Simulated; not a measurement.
# Tl4Sr4, r2SCAN: a self-consistent calculation at fixed positions

Program: an electronic-structure code (development build), plane waves with its own PAW datasets. The cell is a crystal's, with a point defect. It was generated, and needn't be a real material.

## Input

Lengths are in Å, energies in eV and positions fractional. Keys for the starting density, mixing and convergence are left out.

```yaml
crystal:
  lattice:
    - [8.178803, 4.016278, -0.058087]
    - [-0.022857, 8.07827, 0.066992]
    - [-0.045792, 0.033496, 4.075999]
  atoms:
    - { symbol: Tl, position: [0.021377, 0.01803, 0.066758] }
    - { symbol: Sr, position: [0.014702, 0.488188, 0.030908] }
    - { symbol: Sr, position: [0.491512, 0.215175, 0.046802] }
    - { symbol: Sr, position: [0.521163, 0.729615, 0.959337] }
    - { symbol: Sr, position: [0.250633, 0.141024, 0.473959] }
    - { symbol: Tl, position: [0.208906, 0.611176, 0.511316] }
    - { symbol: Tl, position: [0.73052, 0.412554, 0.556948] }
    - { symbol: Tl, position: [0.730135, 0.885928, 0.464281] }
kpoints:
  mp_grid: { grid: [3, 3, 5], shift: [0.5, 0.5, 0.5] }
magnetization:
  spin_polarized: false
scf:
  occupations: { method: fermi_dirac, width: 0.0326 }
  lower_state_search: "off"
hamiltonian:
  pseudopotentials: { kind: paw }
  xc: r2scan
basis:
  ecutwfc: 500
```

## Result

- Free energy: -60054.5260 eV per cell, -7506.8158 eV per atom (its zero depends on the PAW datasets)
- Energy extrapolated to zero smearing: -60054.5138 eV per cell
- Valence electrons: 92
- k-points at the start of the run: 23
- Spin: not polarised

Electrons near each atom are the smooth valence density's integral over a sphere (radii in Å: Tl 1.40, Sr 1.40). The spheres may overlap, only waves up to 11 Å⁻¹ are summed, and the values aren't ionic charges.

| Atom | Electrons |
|---|---|
| Tl 1 | 11.22 |
| Sr 2 | 8.10 |
| Sr 3 | 8.09 |
| Sr 4 | 8.06 |
| Sr 5 | 8.16 |
| Tl 6 | 11.32 |
| Tl 7 | 11.32 |
| Tl 8 | 11.32 |

Long-wave Fourier components of the smooth valence density, as its integral over the cell times exp(-iG·r), in electrons:

| h k l | d, Å | Re | Im |
|---|---|---|---|
| 1 0 0 | 8.189 | 3.12 | 1.64 |
| 0 1 0 | 7.260 | -0.87 | 0.67 |
| 1 1 0 | 7.229 | -2.61 | 0.86 |
| 1 -1 0 | 4.534 | 2.31 | 1.31 |
| 2 1 0 | 4.512 | 12.0 | -0.17 |
| 2 0 0 | 4.094 | -4.86 | -13.4 |
| 0 0 1 | 4.075 | -6.27 | -4.29 |
| 1 2 0 | 4.039 | -5.76 | 1.49 |
| 1 0 -1 | 3.681 | 4.40 | 0.79 |
| 0 2 0 | 3.630 | 8.51 | -2.89 |
| 1 0 1 | 3.616 | -0.05 | -7.55 |
| 2 2 0 | 3.614 | -2.47 | -11.5 |
| 0 1 1 | 3.591 | 4.19 | -11.2 |
| 1 1 1 | 3.557 | 6.76 | -3.01 |

This state isn't known to be the ground state.
